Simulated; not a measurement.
# Se4TaGa2, a composed functional: a self-consistent calculation at fixed positions

Program: an electronic-structure code (development build), plane waves with its own PAW datasets. The cell is a known structure type with other elements put in, then strained and with its atoms displaced. It was generated, and needn't be a real material.

## Input

Lengths are in Å, energies in eV and positions fractional. Keys for the starting density, mixing and convergence are left out.

```yaml
crystal:
  lattice:
    - [-0.077752, 6.087846, -0.075369]
    - [5.804491, -0.077752, 0.005084]
    - [2.858551, 3.076485, -5.524494]
  atoms:
    - { symbol: Se, position: [0.39316, 0.371918, 0.756528] }
    - { symbol: Se, position: [0.612664, 0.146055, 0.23365] }
    - { symbol: Se, position: [0.852413, 0.881905, 0.798192] }
    - { symbol: Se, position: [0.132206, 0.605236, 0.260457] }
    - { symbol: Ta, position: [0.237792, 0.745191, 0.494315] }
    - { symbol: Ga, position: [0.733904, 0.235138, 0.505285] }
    - { symbol: Ga, position: [0.989454, 0.001665, 0.002601] }
kpoints:
  mp_grid: { grid: [4, 4, 4], shift: [0.0, 0.5, 0.5] }
magnetization:
  spin_polarized: false
scf:
  occupations: { method: methfessel_paxton, width: 0.0203 }
  lower_state_search: "off"
hamiltonian:
  pseudopotentials: { kind: paw }
  xc: { exchange: { slater: 0.27, rpw86: 0.73 }, correlation: pbe }
basis:
  ecutwfc: 420
```

## Result

- Free energy: -39286.8019 eV per cell, -5612.4003 eV per atom (its zero depends on the PAW datasets)
- Energy extrapolated to zero smearing: -39286.8018 eV per cell
- Valence electrons: 103
- k-points at the start of the run: 32
- Spin: not polarised

Electrons near each atom are the smooth valence density's integral over a sphere (radii in Å: Se 1.40, Ta 1.40, Ga 1.40). The spheres may overlap, only waves up to 11 Å⁻¹ are summed, and the values aren't ionic charges.

| Atom | Electrons |
|---|---|
| Se 1 | 15.00 |
| Se 2 | 15.04 |
| Se 3 | 15.08 |
| Se 4 | 15.10 |
| Ta 5 | 11.04 |
| Ga 6 | 12.00 |
| Ga 7 | 12.11 |

Long-wave Fourier components of the smooth valence density, as its integral over the cell times exp(-iG·r), in electrons:

| h k l | d, Å | Re | Im |
|---|---|---|---|
| 0 0 1 | 5.488 | -4.91 | -0.74 |
| 1 0 1 | 5.380 | 7.95 | 2.19 |
| 1 0 0 | 5.265 | 7.05 | 3.13 |
| 0 1 0 | 5.133 | 9.95 | -4.41 |
| 0 1 1 | 5.128 | 13.9 | 4.34 |
| 1 -1 0 | 4.255 | -8.65 | 0.49 |
| 1 1 1 | 4.146 | -8.04 | 2.62 |
| 1 -1 1 | 3.394 | 29.1 | 46.7 |
| 1 1 2 | 3.334 | 19.5 | -41.9 |
| 1 -1 -1 | 3.333 | 30.7 | -43.7 |
| 1 1 0 | 3.282 | 25.5 | 49.0 |
| 1 0 2 | 3.171 | 12.0 | 9.31 |
| 1 0 -1 | 3.101 | 12.9 | 3.42 |
| 0 1 -1 | 3.097 | 12.4 | 0.93 |

This state isn't known to be the ground state.
